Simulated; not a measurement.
# Sr2O6NH3, PBE: a self-consistent calculation at fixed positions

Program: an electronic-structure code (development build), plane waves with its own PAW datasets. The cell is disordered. It was generated, and needn't be a real material.

## Input

Lengths are in Å, energies in eV and positions fractional. Keys for the starting density, mixing and convergence are left out.

```yaml
crystal:
  lattice:
    - [6.0981, -1.141225, -0.702616]
    - [-0.431759, 5.068891, 0.731949]
    - [0.445173, -0.772715, 4.309776]
  atoms:
    - { symbol: Sr, position: [0.991096, 0.127677, 0.045311] }
    - { symbol: Sr, position: [0.750493, 0.525349, 0.588674] }
    - { symbol: O, position: [0.415294, 0.10045, 0.028903] }
    - { symbol: O, position: [0.305931, 0.308898, 0.619207] }
    - { symbol: O, position: [0.129242, 0.9218, 0.531532] }
    - { symbol: "N", position: [0.226762, 0.611054, 0.299204] }
    - { symbol: O, position: [0.163051, 0.708571, 0.918357] }
    - { symbol: O, position: [0.594071, 0.032897, 0.317323] }
    - { symbol: O, position: [0.475336, 0.464551, 0.107396] }
    - { symbol: H, position: [0.92753, 0.637044, 0.088427] }
    - { symbol: H, position: [0.487761, 0.724414, 0.352666] }
    - { symbol: H, position: [0.369637, 0.073568, 0.432855] }
kpoints:
  mp_grid: { grid: [3, 4, 4], shift: [0.0, 0.0, 0.0] }
magnetization:
  spin_polarized: false
scf:
  occupations: { method: fermi_dirac }
  lower_state_search: "off"
hamiltonian:
  pseudopotentials: { kind: paw }
  xc: pbe
basis:
  ecutwfc: 420
```

## Result

- Free energy: -10907.3059 eV per cell, -908.9422 eV per atom (its zero depends on the PAW datasets)
- Energy extrapolated to zero smearing: -10907.2107 eV per cell
- Valence electrons: 64
- k-points at the start of the run: 26
- Spin: not polarised

Electrons near each atom are the smooth valence density's integral over a sphere (radii in Å: Sr 1.40, O 0.95, N 1.02, H 0.66). The spheres may overlap, only waves up to 11 Å⁻¹ are summed, and the values aren't ionic charges.

| Atom | Electrons |
|---|---|
| Sr 1 | 8.04 |
| Sr 2 | 8.04 |
| O 3 | 5.27 |
| O 4 | 5.37 |
| O 5 | 5.42 |
| N 6 | 4.30 |
| O 7 | 5.34 |
| O 8 | 5.48 |
| O 9 | 5.36 |
| H 10 | 0.58 |
| H 11 | 0.50 |
| H 12 | 0.47 |

Long-wave Fourier components of the smooth valence density, as its integral over the cell times exp(-iG·r), in electrons:

| h k l | d, Å | Re | Im |
|---|---|---|---|
| 1 0 0 | 5.997 | -2.27 | -11.3 |
| 0 1 0 | 4.933 | 0.36 | -2.88 |
| 1 -1 0 | 4.467 | 1.98 | -9.23 |
| 0 0 1 | 4.397 | 1.64 | -5.41 |
| 1 0 1 | 3.562 | 1.80 | 2.88 |
| 1 0 -1 | 3.530 | -0.77 | -9.60 |
| 1 1 0 | 3.377 | 4.44 | 4.33 |
| 0 1 -1 | 3.346 | 2.60 | 1.33 |
| 0 1 1 | 3.222 | 1.67 | -6.54 |
| 1 -1 1 | 3.200 | 6.34 | 9.41 |
| 1 -1 -1 | 3.071 | -9.09 | 0.21 |
| 2 0 0 | 2.998 | 0.24 | -3.90 |
| 2 -1 0 | 2.952 | -0.10 | 1.42 |
| 1 1 -1 | 2.705 | -0.08 | 3.90 |

This state isn't known to be the ground state.
